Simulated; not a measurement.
# Ni5Nd2B4, r2SCAN: a self-consistent calculation at fixed positions

Program: an electronic-structure code (development build), plane waves with its own PAW datasets. The cell is a slab in vacuum. It was generated, and needn't be a real material.

## Input

Lengths are in Å, energies in eV and positions fractional. Keys for the starting density, mixing and convergence are left out.

```yaml
crystal:
  lattice:
    - [6.156002, 0.0, 0.0]
    - [1.960993, -5.126323, 0.0]
    - [0.0, 0.0, 16.772576]
  atoms:
    - { symbol: Ni, position: [0.379219, 0.327869, 0.134144] }
    - { symbol: Nd, position: [0.577762, 0.713277, 0.061934] }
    - { symbol: Nd, position: [0.170319, 0.924786, 0.212074] }
    - { symbol: Ni, position: [0.706318, 0.950954, 0.219125] }
    - { symbol: Ni, position: [0.975289, 0.479275, 0.176822] }
    - { symbol: Ni, position: [0.088011, 0.664732, 0.049894] }
    - { symbol: Ni, position: [0.787906, 0.162497, 0.083299] }
    - { symbol: B, position: [0.109044, 0.024165, 0.028078] }
    - { symbol: B, position: [0.657624, 0.599737, 0.243126] }
    - { symbol: B, position: [0.668938, 0.321567, 0.194877] }
    - { symbol: B, position: [0.090907, 0.305033, 0.077097] }
kpoints:
  mp_grid: { grid: [3, 4, 1], shift: [0.5, 0.5, 0.0] }
magnetization:
  spin_polarized: false
scf:
  occupations: { method: fermi_dirac }
  lower_state_search: standard
hamiltonian:
  pseudopotentials: { kind: paw }
  xc: r2scan
basis:
  ecutwfc: 500
```

## Result

- Free energy: -44533.8299 eV per cell, -4048.5300 eV per atom (its zero depends on the PAW datasets)
- Energy extrapolated to zero smearing: -44533.3854 eV per cell
- Valence electrons: 130
- k-points at the start of the run: 6
- Spin: not polarised

Electrons near each atom are the smooth valence density's integral over a sphere (radii in Å: Ni 1.38, Nd 1.40, B 1.15). The spheres may overlap, only waves up to 11 Å⁻¹ are summed, and the values aren't ionic charges.

| Atom | Electrons |
|---|---|
| Ni 1 | 17.86 |
| Nd 2 | 11.49 |
| Nd 3 | 11.47 |
| Ni 4 | 17.73 |
| Ni 5 | 17.95 |
| Ni 6 | 17.75 |
| Ni 7 | 17.81 |
| B 8 | 2.74 |
| B 9 | 2.68 |
| B 10 | 2.98 |
| B 11 | 3.08 |

Long-wave Fourier components of the smooth valence density, as the integral over the cell of the density times exp(-iG·r), in electrons:

| h k l | d, Å | Re | Im |
|---|---|---|---|
| 0 0 1 | 16.773 | 77.9 | -87.1 |
| 0 0 2 | 8.386 | -8.73 | -82.2 |
| 1 0 0 | 5.750 | 14.9 | 11.4 |
| 0 0 3 | 5.591 | -32.1 | -24.3 |
| 1 0 1 | 5.439 | 21.6 | -4.97 |
| 1 0 -1 | 5.439 | 0.14 | 10.2 |
| 0 1 0 | 5.126 | -2.68 | -0.03 |
| 0 1 1 | 4.902 | -12.2 | -2.69 |
| 0 1 -1 | 4.902 | -4.74 | 0.79 |
| 1 1 0 | 4.764 | -5.43 | 25.1 |
| 1 0 2 | 4.742 | 7.62 | -16.1 |
| 1 0 -2 | 4.742 | -1.35 | -0.03 |
| 1 1 1 | 4.583 | 18.4 | 27.0 |
| 1 1 -1 | 4.583 | -13.5 | 7.77 |

This state isn't known to be the ground state. Spin polarisation was switched off, and a magnetic state may lie much lower.
